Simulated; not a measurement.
# CePt, a composed functional: a self-consistent calculation at fixed positions

Program: an electronic-structure code (development build), plane waves with its own PAW datasets. The cell is a known structure type with other elements put in, at an estimated volume. It was generated, and needn't be a real material.

## Input

Lengths are in Å, energies in eV and positions fractional. Keys for the starting density, mixing and convergence are left out.

```yaml
crystal:
  lattice:
    - [3.593868, 0.0, 0.0]
    - [0.0, 3.593868, 0.0]
    - [0.0, 0.0, 3.593868]
  atoms:
    - { symbol: Ce, position: [0.0, 0.0, 0.0] }
    - { symbol: Pt, position: [0.5, 0.5, 0.5] }
kpoints:
  mp_grid: { grid: [5, 5, 5], shift: [0.0, 0.0, 0.0] }
magnetization:
  spin_polarized: false
scf:
  occupations: { method: fermi_dirac }
  lower_state_search: standard
hamiltonian:
  pseudopotentials: { kind: paw }
  xc: { exchange: r2scan, correlation: pbe }
basis:
  ecutwfc: 500
```

## Result

- Free energy: -19125.5449 eV per cell, -9562.7725 eV per atom (its zero depends on the PAW datasets)
- Energy extrapolated to zero smearing: -19125.4425 eV per cell
- Valence electrons: 30
- k-points at the start of the run: 10
- Spin: not polarised

Electrons near each atom are the smooth valence density's integral over a sphere (radii in Å: Ce 1.40, Pt 1.40). The spheres may overlap, only waves up to 11 Å⁻¹ are summed, and the values aren't ionic charges.

| Atom | Electrons |
|---|---|
| Ce 1 | 9.33 |
| Pt 2 | 17.01 |

Long-wave Fourier components of the smooth valence density, as the integral over the cell of the density times exp(-iG·r), in electrons:

| h k l | d, Å | Re | Im |
|---|---|---|---|
| 0 0 1 | 3.594 | -6.76 | 0.00 |
| 0 1 0 | 3.594 | -6.76 | 0.00 |
| 1 0 0 | 3.594 | -6.76 | 0.00 |
| 0 1 1 | 2.541 | 12.3 | 0.00 |
| 0 1 -1 | 2.541 | 12.3 | 0.00 |
| 1 0 1 | 2.541 | 12.3 | 0.00 |
| 1 0 -1 | 2.541 | 12.3 | 0.00 |
| 1 1 0 | 2.541 | 12.3 | 0.00 |
| 1 -1 0 | 2.541 | 12.3 | 0.00 |
| 1 1 1 | 2.075 | -4.91 | 0.00 |
| 1 1 -1 | 2.075 | -4.91 | 0.00 |
| 1 -1 1 | 2.075 | -4.91 | 0.00 |
| 1 -1 -1 | 2.075 | -4.91 | 0.00 |
| 0 0 2 | 1.797 | 5.90 | 0.00 |

This state isn't known to be the ground state. Spin polarisation was switched off, and a magnetic state may lie much lower.
